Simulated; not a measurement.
# Cu3Zn2Sn2S8, PBE: a self-consistent calculation at fixed positions

Program: an electronic-structure code (development build), plane waves with its own PAW datasets. The cell is a crystal's, with a point defect. It was generated, and needn't be a real material.

## Input

Lengths are in Å, energies in eV and positions fractional. Keys for the starting density, mixing and convergence are left out.

```yaml
crystal:
  lattice:
    - [-2.620094, 2.717638, 5.272743]
    - [5.400537, 0.070862, 0.044821]
    - [2.761819, 8.622137, -5.436776]
  atoms:
    - { symbol: Cu, position: [0.981624, 0.99907, 0.0003] }
    - { symbol: Cu, position: [0.502876, 0.013867, 0.502388] }
    - { symbol: Cu, position: [0.135576, 0.220279, 0.621211] }
    - { symbol: Zn, position: [0.373811, 0.752065, 0.869503] }
    - { symbol: Zn, position: [0.861224, 0.724888, 0.379645] }
    - { symbol: Sn, position: [0.283929, 0.513775, 0.254319] }
    - { symbol: Sn, position: [0.710514, 0.477587, 0.749439] }
    - { symbol: S, position: [0.320072, 0.871485, 0.055731] }
    - { symbol: S, position: [0.792879, 0.884025, 0.54318] }
    - { symbol: S, position: [0.441425, 0.136918, 0.678925] }
    - { symbol: S, position: [0.908843, 0.133508, 0.176283] }
    - { symbol: S, position: [0.12388, 0.392643, 0.828829] }
    - { symbol: S, position: [0.576973, 0.377477, 0.309524] }
    - { symbol: S, position: [0.181214, 0.593362, 0.447452] }
    - { symbol: S, position: [0.673665, 0.623796, 0.937241] }
kpoints:
  mp_grid: { grid: [3, 4, 2], shift: [0.5, 0.5, 0.5] }
magnetization:
  spin_polarized: false
scf:
  occupations: { method: fermi_dirac }
  lower_state_search: "off"
hamiltonian:
  pseudopotentials: { kind: paw }
  xc: pbe
basis:
  ecutwfc: 420
```

## Result

- Free energy: -45782.3882 eV per cell, -3052.1592 eV per atom (its zero depends on the PAW datasets)
- Energy extrapolated to zero smearing: -45782.2764 eV per cell
- Valence electrons: 157
- k-points at the start of the run: 12
- Spin: not polarised

Electrons near each atom are the smooth valence density's integral over a sphere (radii in Å: Cu 1.40, Zn 1.40, Sn 1.40, S 1.32). The spheres may overlap, only waves up to 11 Å⁻¹ are summed, and the values aren't ionic charges.

| Atom | Electrons |
|---|---|
| Cu 1 | 18.45 |
| Cu 2 | 18.67 |
| Cu 3 | 18.64 |
| Zn 4 | 11.75 |
| Zn 5 | 11.40 |
| Sn 6 | 12.39 |
| Sn 7 | 12.37 |
| S 8 | 5.32 |
| S 9 | 5.43 |
| S 10 | 5.70 |
| S 11 | 5.18 |
| S 12 | 5.41 |
| S 13 | 5.51 |
| S 14 | 5.41 |
| S 15 | 5.36 |

Long-wave Fourier components of the smooth valence density, as its integral over the cell times exp(-iG·r), in electrons:

| h k l | d, Å | Re | Im |
|---|---|---|---|
| 0 0 1 | 10.136 | -13.8 | 13.1 |
| 1 0 0 | 5.944 | 3.21 | -10.4 |
| 1 0 -1 | 5.334 | 15.2 | 3.35 |
| 0 0 2 | 5.068 | 15.5 | 3.81 |
| 1 0 1 | 4.943 | 17.2 | -4.16 |
| 0 1 0 | 4.851 | 12.6 | 0.79 |
| 0 1 1 | 4.801 | 12.1 | 16.9 |
| 1 -1 -1 | 4.784 | 8.15 | 5.97 |
| 1 -1 0 | 4.678 | 16.3 | 10.8 |
| 0 1 -1 | 4.046 | -13.0 | 9.90 |
| 1 -1 -2 | 4.043 | -8.70 | 14.1 |
| 1 0 -2 | 4.034 | 17.7 | 12.8 |
| 0 1 2 | 3.960 | 16.4 | -7.80 |
| 1 -1 1 | 3.859 | 16.5 | 7.75 |

This state isn't known to be the ground state.
